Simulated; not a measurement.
# Ge4Ce2, PBE: a self-consistent calculation at fixed positions

Program: an electronic-structure code (development build), plane waves with its own PAW datasets. The cell is strained, with displaced atoms. It was generated, and needn't be a real material.

## Input

Lengths are in Å, energies in eV and positions fractional. Keys for the starting density, mixing and convergence are left out.

```yaml
crystal:
  lattice:
    - [-0.002469, 4.218209, 0.017839]
    - [4.185862, -0.002469, 0.009137]
    - [2.076308, 2.077824, -7.1446]
  atoms:
    - { symbol: Ge, position: [0.405257, 0.42882, 0.170487] }
    - { symbol: Ge, position: [0.157161, 0.664463, 0.670427] }
    - { symbol: Ge, position: [0.320341, 0.842457, 0.329377] }
    - { symbol: Ge, position: [0.59586, 0.591198, 0.831148] }
    - { symbol: Ce, position: [0.988734, 0.998183, 0.999301], spin: 1.0 }
    - { symbol: Ce, position: [0.773468, 0.25414, 0.504147], spin: -1.0 }
kpoints:
  mp_grid: { grid: [5, 5, 3], shift: [0.5, 0.5, 0.5] }
magnetization:
  spin_polarized: true
scf:
  occupations: { method: fermi_dirac }
hamiltonian:
  pseudopotentials: { kind: paw }
  xc: pbe
basis:
  ecutwfc: 420
```

## Result

- Free energy: -30334.2851 eV per cell, -5055.7142 eV per atom (its zero depends on the PAW datasets)
- Energy extrapolated to zero smearing: -30334.1053 eV per cell
- Valence electrons: 80
- k-points at the start of the run: 38
- Spin: collinear
- Total spin moment of the cell: about 0.0 μB

Electrons near each atom are the smooth valence density's integral over a sphere (radii in Å: Ge 1.40, Ce 1.40). The spheres may overlap, only waves up to 11 Å⁻¹ are summed, and the values aren't ionic charges. The spin moments are the program's own, from other spheres that don't overlap.

| Atom | Electrons | Spin moment, μB |
|---|---|---|
| Ge 1 | 13.32 | 0.00 |
| Ge 2 | 13.32 | 0.00 |
| Ge 3 | 13.32 | 0.00 |
| Ge 4 | 13.32 | 0.00 |
| Ce 5 | 9.41 | 0.38 |
| Ce 6 | 9.40 | -0.40 |

Long-wave Fourier components of the smooth valence density, as the integral over the cell of the density times exp(-iG·r), in electrons:

| h k l | d, Å | Re | Im |
|---|---|---|---|
| 0 0 1 | 7.158 | 0.13 | 0.24 |
| 1 0 0 | 4.055 | -9.22 | -12.1 |
| 1 0 1 | 4.037 | -15.7 | 12.9 |
| 0 1 0 | 4.022 | -12.4 | 13.4 |
| 0 1 1 | 4.013 | -12.2 | -11.2 |
| 0 0 2 | 3.579 | -11.0 | -0.16 |
| 1 0 -1 | 3.174 | 6.22 | -4.84 |
| 0 1 -1 | 3.154 | 5.03 | 6.13 |
| 1 0 2 | 3.147 | 5.03 | 6.38 |
| 0 1 2 | 3.140 | 5.49 | -5.07 |
| 1 -1 0 | 2.973 | 0.02 | 0.18 |
| 1 1 1 | 2.969 | 0.03 | -1.05 |
| 1 1 0 | 2.752 | 24.5 | -0.46 |
| 1 -1 -1 | 2.748 | 24.5 | 1.19 |

This state isn't known to be the ground state. An open f shell has many self-consistent states, and a run often ends in a higher one.
